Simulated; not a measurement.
# Ga2Na2As4K4, PBE: a self-consistent calculation at fixed positions

Program: an electronic-structure code (development build), plane waves with its own PAW datasets. The cell is a slab in vacuum. It was generated, and needn't be a real material.

## Input

Lengths are in Å, energies in eV and positions fractional. Keys for the starting density, mixing and convergence are left out.

```yaml
crystal:
  lattice:
    - [6.758322, 0.0, 0.0]
    - [3.631517, 7.911217, 0.0]
    - [0.0, 0.0, 15.571853]
  atoms:
    - { symbol: Ga, position: [0.573554, 0.862927, 0.103007] }
    - { symbol: Ga, position: [0.633192, 0.742084, 0.296137] }
    - { symbol: Na, position: [0.124757, 0.734058, 0.298835] }
    - { symbol: Na, position: [0.052305, 0.885319, 0.090483] }
    - { symbol: As, position: [0.640906, 0.145261, 0.043077] }
    - { symbol: As, position: [0.567044, 0.507021, 0.353433] }
    - { symbol: As, position: [0.88596, 0.650699, 0.172925] }
    - { symbol: As, position: [0.279454, 0.988268, 0.224149] }
    - { symbol: K, position: [0.462141, 0.509319, 0.128355] }
    - { symbol: K, position: [0.671704, 0.153161, 0.276499] }
    - { symbol: K, position: [0.075306, 0.309657, 0.061611] }
    - { symbol: K, position: [0.06776, 0.353483, 0.315518] }
kpoints:
  mp_grid: { grid: [3, 3, 1], shift: [0.5, 0.5, 0.0] }
magnetization:
  spin_polarized: false
scf:
  occupations: { method: fermi_dirac }
  lower_state_search: "off"
hamiltonian:
  pseudopotentials: { kind: paw }
  xc: pbe
basis:
  ecutwfc: 420
```

## Result

- Free energy: -36116.4938 eV per cell, -3009.7078 eV per atom (its zero depends on the PAW datasets)
- Energy extrapolated to zero smearing: -36116.3755 eV per cell
- Valence electrons: 140
- k-points at the start of the run: 5
- Spin: not polarised

Electrons near each atom are the smooth valence density's integral over a sphere (radii in Å: Ga 1.40, Na 1.40, As 1.40, K 1.40). The spheres may overlap, only waves up to 11 Å⁻¹ are summed, and the values aren't ionic charges.

| Atom | Electrons |
|---|---|
| Ga 1 | 11.87 |
| Ga 2 | 11.96 |
| Na 3 | 8.29 |
| Na 4 | 8.29 |
| As 5 | 13.80 |
| As 6 | 13.95 |
| As 7 | 14.15 |
| As 8 | 13.95 |
| K 9 | 7.85 |
| K 10 | 7.84 |
| K 11 | 7.82 |
| K 12 | 7.86 |

Long-wave Fourier components of the smooth valence density, as its integral over the cell times exp(-iG·r), in electrons:

| h k l | d, Å | Re | Im |
|---|---|---|---|
| 0 0 1 | 15.572 | 35.0 | -103 |
| 0 1 0 | 7.911 | 2.02 | 17.3 |
| 0 0 2 | 7.786 | -30.9 | -22.8 |
| 0 1 1 | 7.053 | 42.4 | -0.35 |
| 0 1 -1 | 7.053 | -1.47 | -4.99 |
| 1 1 0 | 6.285 | -7.29 | -7.20 |
| 1 0 0 | 6.142 | -15.8 | 15.7 |
| 1 1 1 | 5.828 | -22.7 | 19.5 |
| 1 1 -1 | 5.828 | 2.13 | 4.44 |
| 1 0 1 | 5.714 | 8.72 | 15.4 |
| 1 0 -1 | 5.714 | -6.28 | -3.82 |
| 0 1 2 | 5.549 | 12.9 | -44.0 |
| 0 1 -2 | 5.549 | -1.71 | -1.94 |
| 0 0 3 | 5.191 | 19.0 | -9.94 |

This state isn't known to be the ground state.
